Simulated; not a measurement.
# Si2BK2Pb2, revPBE: a self-consistent calculation at fixed positions

Program: an electronic-structure code (development build), plane waves with its own PAW datasets. The cell is a known structure type with other elements put in, at an estimated volume. It was generated, and needn't be a real material.

## Input

Lengths are in Å, energies in eV and positions fractional. Keys for the starting density, mixing and convergence are left out.

```yaml
crystal:
  lattice:
    - [2.805751, 4.8597, 0.0]
    - [-2.805751, 4.8597, 0.0]
    - [0.0, 0.0, 7.565062]
  atoms:
    - { symbol: Si, position: [0.0, 0.0, 0.28] }
    - { symbol: Si, position: [0.0, 0.0, 0.72] }
    - { symbol: B, position: [0.0, 0.0, 0.5] }
    - { symbol: K, position: [0.3333, 0.3334, 0.5] }
    - { symbol: K, position: [0.6667, 0.6666, 0.5] }
    - { symbol: Pb, position: [0.3333, 0.3334, 0.0] }
    - { symbol: Pb, position: [0.6667, 0.6666, 0.0] }
kpoints:
  mp_grid: { grid: [4, 4, 3], shift: [0.0, 0.0, 0.5] }
magnetization:
  spin_polarized: false
scf:
  occupations: { method: fermi_dirac }
  lower_state_search: "off"
hamiltonian:
  pseudopotentials: { kind: paw }
  xc: revpbe
basis:
  ecutwfc: 420
```

## Result

- Free energy: -28344.4889 eV per cell, -4049.2127 eV per atom (its zero depends on the PAW datasets)
- Energy extrapolated to zero smearing: -28344.4269 eV per cell
- Valence electrons: 57
- k-points at the start of the run: 14
- Spin: not polarised

Electrons near each atom are the smooth valence density's integral over a sphere (radii in Å: Si 1.40, B 1.15, K 1.40, Pb 1.40). The spheres may overlap, only waves up to 11 Å⁻¹ are summed, and the values aren't ionic charges.

| Atom | Electrons |
|---|---|
| Si 1 | 3.48 |
| Si 2 | 3.48 |
| B 3 | 3.43 |
| K 4 | 7.86 |
| K 5 | 7.86 |
| Pb 6 | 11.90 |
| Pb 7 | 11.90 |

Long-wave Fourier components of the smooth valence density, as its integral over the cell times exp(-iG·r), in electrons:

| h k l | d, Å | Re | Im |
|---|---|---|---|
| 0 0 1 | 7.565 | 5.13 | 0.00 |
| 0 1 0 | 4.860 | -10.0 | 0.00 |
| 1 1 0 | 4.860 | -9.99 | 0.00 |
| 1 0 0 | 4.860 | -9.99 | 0.00 |
| 0 1 1 | 4.089 | -6.29 | 0.00 |
| 0 1 -1 | 4.089 | -6.29 | 0.00 |
| 1 1 1 | 4.089 | -6.29 | 0.00 |
| 1 1 -1 | 4.089 | -6.29 | 0.00 |
| 1 0 1 | 4.089 | -6.29 | 0.00 |
| 1 0 -1 | 4.089 | -6.29 | 0.00 |
| 0 0 2 | 3.783 | 29.1 | 0.00 |
| 0 1 2 | 2.985 | -12.7 | 0.00 |
| 0 1 -2 | 2.985 | -12.7 | 0.00 |
| 1 1 2 | 2.985 | -12.7 | 0.00 |

This state isn't known to be the ground state.
